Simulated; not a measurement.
# Cr4O4Br4, r2SCAN +U: a self-consistent calculation at fixed positions

Program: an electronic-structure code (development build), plane waves with its own PAW datasets. The cell is a known structure type with other elements put in, at an estimated volume. It was generated, and needn't be a real material.

## Input

Lengths are in Å, energies in eV and positions fractional. Keys for the starting density, mixing and convergence are left out.

```yaml
crystal:
  lattice:
    - [3.69772461, 0.0, 7.83468128]
    - [0.0, 3.68750977, 0.0]
    - [3.69772461, 0.0, -7.83468128]
  atoms:
    - { symbol: Cr, position: [0.035, 0.5, 0.965] }
    - { symbol: Cr, position: [0.535, 0.5, 0.465] }
    - { symbol: Cr, position: [0.215, 0.0, 0.285] }
    - { symbol: Cr, position: [0.715, 0.0, 0.785] }
    - { symbol: O, position: [0.47, 0.0, 0.53] }
    - { symbol: O, position: [0.97, 0.0, 0.03] }
    - { symbol: O, position: [0.28, 0.5, 0.22] }
    - { symbol: O, position: [0.78, 0.5, 0.72] }
    - { symbol: Br, position: [0.15, 0.0, 0.85] }
    - { symbol: Br, position: [0.65, 0.0, 0.35] }
    - { symbol: Br, position: [0.1, 0.5, 0.4] }
    - { symbol: Br, position: [0.6, 0.5, 0.9] }
kpoints:
  mp_grid: { grid: [3, 5, 3], shift: [0.0, 0.0, 0.0] }
magnetization:
  spin_polarized: true
scf:
  occupations: { method: methfessel_paxton, width: 0.099 }
hamiltonian:
  pseudopotentials: { kind: paw }
  xc: r2scan
  hubbard:
    projectors: all-electron-ortho-atomic
    sites: [{ species: Cr, l: d, u_eff: 5.62 }]
basis:
  ecutwfc: 500
```

## Result

- Free energy: -26972.3237 eV per cell, -2247.6936 eV per atom (its zero depends on the PAW datasets)
- Energy extrapolated to zero smearing: -26972.3237 eV per cell
- Valence electrons: 108
- k-points at the start of the run: 23 (the crystal's symmetry wasn't imposed)
- Spin: collinear
- Total spin moment of the cell: about 0.0 μB

Electrons near each atom are the smooth valence density's integral over a sphere (radii in Å: Cr 1.40, O 0.95, Br 1.40). The spheres may overlap, only waves up to 11 Å⁻¹ are summed, and the values aren't ionic charges. The spin moments are the program's own, from other spheres that don't overlap.

| Atom | Electrons | Spin moment, μB |
|---|---|---|
| Cr 1 | 13.91 | -2.46 |
| Cr 2 | 13.91 | 2.46 |
| Cr 3 | 13.91 | -2.46 |
| Cr 4 | 13.91 | 2.46 |
| O 5 | 5.90 | -0.05 |
| O 6 | 5.90 | 0.05 |
| O 7 | 5.90 | 0.05 |
| O 8 | 5.90 | -0.05 |
| Br 9 | 6.13 | 0.14 |
| Br 10 | 6.13 | -0.14 |
| Br 11 | 6.13 | 0.14 |
| Br 12 | 6.13 | -0.14 |

Long-wave Fourier components of the smooth valence density, as its integral over the cell times exp(-iG·r), in electrons:

| h k l | d, Å | Re | Im |
|---|---|---|---|
| 1 0 -1 | 7.835 | 60.4 | 0.00 |
| 2 0 -2 | 3.917 | 28.2 | 0.00 |
| 0 0 2 | 3.344 | 0.00 | 22.5 |
| 2 0 0 | 3.344 | 0.00 | -22.5 |
| 1 1 -1 | 3.336 | 0.00 | 10.7 |
| 1 -1 -1 | 3.336 | 0.00 | 10.7 |
| 1 0 -3 | 2.689 | 0.00 | -9.97 |
| 3 0 -1 | 2.689 | 0.00 | -10.0 |
| 2 1 -2 | 2.685 | 0.00 | 43.3 |
| 2 -1 -2 | 2.685 | 0.00 | 43.3 |
| 3 0 -3 | 2.612 | 22.0 | 0.00 |
| 1 1 1 | 2.611 | -8.58 | 0.00 |
| 1 -1 1 | 2.611 | -8.58 | 0.00 |
| 0 1 2 | 2.477 | -16.7 | 0.00 |

This state isn't known to be the ground state.
